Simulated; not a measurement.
# Bi2Re, HSE06 with spin-orbit coupling: a self-consistent calculation at fixed positions

Program: an electronic-structure code (development build), plane waves with its own PAW datasets. The cell is a known structure type with other elements put in, at an estimated volume. It was generated, and needn't be a real material.

## Input

Lengths are in Å, energies in eV and positions fractional. Keys for the starting density, mixing and convergence are left out.

```yaml
crystal:
  lattice:
    - [0.0, 3.85972, 0.0]
    - [3.85972, 0.0, 0.0]
    - [1.92986, 1.92986, -6.979661]
  atoms:
    - { symbol: Bi, position: [0.37, 0.37, 0.26] }
    - { symbol: Bi, position: [0.63, 0.63, 0.74] }
    - { symbol: Re, position: [0.0, 0.0, 0.0] }
kpoints:
  mp_grid: { grid: [3, 3, 2], shift: [0, 0, 0] }
magnetization:
  noncollinear: true
  spin_orbit: true
scf:
  occupations: { method: fermi_dirac }
hamiltonian:
  pseudopotentials: { kind: paw_fr }
  xc: hse06
basis:
  ecutwfc: 420
```

## Result

The hybrid ran on the mesh above. Its free energy and density were then corrected to a 5×5×3 mesh, by adding the change that a PBE run showed between the two meshes.

- Free energy: -35697.7917 eV per cell, -11899.2639 eV per atom (its zero depends on the PAW datasets)
- Valence electrons: 45
- k-points at the start of the run: 8
- Spin: spinor wavefunctions, with every site's spin moment under 0.01 μB

Electrons near each atom are the smooth valence density's integral over a sphere (radii in Å: Bi 1.40, Re 1.40). The spheres may overlap, only waves up to 11 Å⁻¹ are summed, and the values aren't ionic charges.

| Atom | Electrons |
|---|---|
| Bi 1 | 12.70 |
| Bi 2 | 12.70 |
| Re 3 | 13.01 |

Long-wave Fourier components of the smooth valence density, as its integral over the cell times exp(-iG·r), in electrons:

| h k l | d, Å | Re | Im |
|---|---|---|---|
| 0 0 1 | 6.980 | 11.7 | 0.00 |
| 0 1 0 | 3.720 | -3.21 | 0.00 |
| 0 1 1 | 3.720 | -3.22 | 0.00 |
| 1 0 0 | 3.720 | -3.21 | 0.00 |
| 1 0 1 | 3.720 | -3.22 | 0.00 |
| 0 0 2 | 3.490 | -8.83 | 0.00 |
| 0 1 2 | 2.971 | 20.0 | 0.00 |
| 0 1 -1 | 2.971 | 20.0 | 0.00 |
| 1 0 2 | 2.971 | 20.0 | 0.00 |
| 1 0 -1 | 2.971 | 20.0 | 0.00 |
| 1 1 1 | 2.729 | 21.5 | 0.00 |
| 1 -1 0 | 2.729 | 21.4 | 0.00 |
| 1 1 0 | 2.542 | 5.76 | 0.00 |
| 1 1 2 | 2.542 | 5.74 | 0.00 |

This state isn't known to be the ground state.
